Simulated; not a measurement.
# Er2Cr2O4H4, r2SCAN: a self-consistent calculation at fixed positions

Program: an electronic-structure code (development build), plane waves with its own PAW datasets. The cell is a known structure type with other elements put in, then strained and with its atoms displaced. It was generated, and needn't be a real material.

## Input

Lengths are in Å, energies in eV and positions fractional. Keys for the starting density, mixing and convergence are left out.

```yaml
crystal:
  lattice:
    - [5.78062, 0.107128, -0.125812]
    - [0.061961, 3.517251, -0.168741]
    - [-1.847283, -0.329017, 6.075154]
  atoms:
    - { symbol: Er, position: [0.280569, 0.247177, 0.10064] }
    - { symbol: Er, position: [0.71945, 0.752359, 0.896277] }
    - { symbol: Cr, position: [0.225803, 0.740312, 0.422087] }
    - { symbol: Cr, position: [0.783172, 0.235175, 0.577375] }
    - { symbol: O, position: [0.119376, 0.756666, 0.91784] }
    - { symbol: O, position: [0.894033, 0.230334, 0.087908] }
    - { symbol: H, position: [0.118326, 0.757031, 0.773782] }
    - { symbol: H, position: [0.863336, 0.259337, 0.228106] }
    - { symbol: O, position: [0.549379, 0.750588, 0.170432] }
    - { symbol: O, position: [0.458165, 0.232173, 0.837806] }
    - { symbol: H, position: [0.657066, 0.732814, 0.303459] }
    - { symbol: H, position: [0.349833, 0.264083, 0.693441] }
kpoints:
  mp_grid: { grid: [4, 5, 3], shift: [0.0, 0.5, 0.0] }
magnetization:
  spin_polarized: false
scf:
  occupations: { method: fermi_dirac, width: 0.0125 }
  lower_state_search: standard
hamiltonian:
  pseudopotentials: { kind: paw }
  xc: r2scan
basis:
  ecutwfc: 500
```

## Result

- Free energy: -33291.9084 eV per cell, -2774.3257 eV per atom (its zero depends on the PAW datasets)
- Energy extrapolated to zero smearing: -33291.8987 eV per cell
- Valence electrons: 100
- k-points at the start of the run: 31
- Spin: not polarised

Electrons near each atom are the smooth valence density's integral over a sphere (radii in Å: Er 1.40, Cr 1.40, O 0.95, H 0.66). The spheres may overlap, only waves up to 11 Å⁻¹ are summed, and the values aren't ionic charges.

| Atom | Electrons |
|---|---|
| Er 1 | 20.48 |
| Er 2 | 20.43 |
| Cr 3 | 12.91 |
| Cr 4 | 12.91 |
| O 5 | 6.06 |
| O 6 | 6.01 |
| H 7 | 1.22 |
| H 8 | 1.09 |
| O 9 | 6.02 |
| O 10 | 5.97 |
| H 11 | 1.32 |
| H 12 | 1.12 |

Long-wave Fourier components of the smooth valence density, as its integral over the cell times exp(-iG·r), in electrons:

| h k l | d, Å | Re | Im |
|---|---|---|---|
| 0 0 1 | 6.013 | 23.9 | -0.06 |
| 1 0 0 | 5.494 | -4.93 | -0.14 |
| 1 0 -1 | 4.879 | 16.9 | -0.51 |
| 1 0 1 | 3.545 | -27.1 | -0.31 |
| 0 1 0 | 3.503 | 2.00 | 0.10 |
| 0 1 -1 | 3.162 | 6.96 | -1.20 |
| 1 0 -2 | 3.068 | 13.1 | -0.13 |
| 0 0 2 | 3.006 | 17.0 | 0.25 |
| 1 1 -1 | 2.964 | -27.0 | -0.15 |
| 1 1 0 | 2.961 | -6.87 | 0.77 |
| 1 -1 0 | 2.947 | 7.31 | 2.02 |
| 0 1 1 | 2.908 | -4.49 | 0.69 |
| 2 0 -1 | 2.856 | -4.77 | -0.90 |
| 2 0 0 | 2.747 | -34.0 | 0.49 |

This state isn't known to be the ground state.
